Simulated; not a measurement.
# Sr, a composed functional: a self-consistent calculation at fixed positions

Program: an electronic-structure code (development build), plane waves with its own PAW datasets. The cell is a known structure type with other elements put in, then strained and with its atoms displaced. It was generated, and needn't be a real material.

## Input

Lengths are in Å, energies in eV and positions fractional. Keys for the starting density, mixing and convergence are left out.

```yaml
crystal:
  lattice:
    - [-5.208703, -0.031685, -0.033371]
    - [0.022892, 0.015594, 3.670128]
    - [0.031735, 3.398796, 1.849621]
  atoms:
    - { symbol: Sr, position: [0.008063, 0.020271, 0.998943] }
kpoints:
  mp_grid: { grid: [2, 4, 3], shift: [0, 0, 0] }
magnetization:
  spin_polarized: false
scf:
  occupations: { method: cold, width: 0.0192 }
hamiltonian:
  pseudopotentials: { kind: paw }
  xc:
    exchange: hjs_pbesol
    correlation: pbesol
    exx: { coeff: 0.151, omega: 0.277 }
basis:
  ecutwfc: 420
```

## Result

The hybrid ran on the mesh above. Its free energy and density were then corrected to a 4×6×5 mesh, by adding the change that a PBEsol run showed between the two meshes.

- Free energy: -3501.8377 eV per cell, -3501.8377 eV per atom (its zero depends on the PAW datasets)
- Valence electrons: 10
- k-points at the start of the run: 14
- Spin: not polarised

Electrons near each atom are the smooth valence density's integral over a sphere (radii in Å: Sr 1.40). The spheres may overlap, only waves up to 11 Å⁻¹ are summed, and the values aren't ionic charges.

| Atom | Electrons |
|---|---|
| Sr 1 | 7.99 |

Long-wave Fourier components of the smooth valence density, as its integral over the cell times exp(-iG·r), in electrons:

| h k l | d, Å | Re | Im |
|---|---|---|---|
| 1 0 0 | 5.208 | 7.24 | -0.37 |
| 0 0 1 | 3.391 | 5.08 | 0.03 |
| 0 1 1 | 3.239 | 4.84 | -0.59 |
| 0 1 0 | 3.216 | 4.82 | -0.62 |
| 1 0 -1 | 2.857 | 4.32 | -0.25 |
| 1 0 1 | 2.826 | 4.27 | -0.19 |
| 1 -1 -1 | 2.771 | 4.15 | 0.29 |
| 1 -1 0 | 2.743 | 4.10 | 0.32 |
| 1 1 0 | 2.730 | 4.03 | -0.72 |
| 1 1 1 | 2.730 | 4.03 | -0.70 |
| 2 0 0 | 2.604 | 4.01 | -0.41 |
| 2 0 -1 | 2.077 | 2.56 | -0.28 |
| 2 0 1 | 2.053 | 2.49 | -0.24 |
| 2 -1 -1 | 2.046 | 2.47 | 0.05 |

This state isn't known to be the ground state.
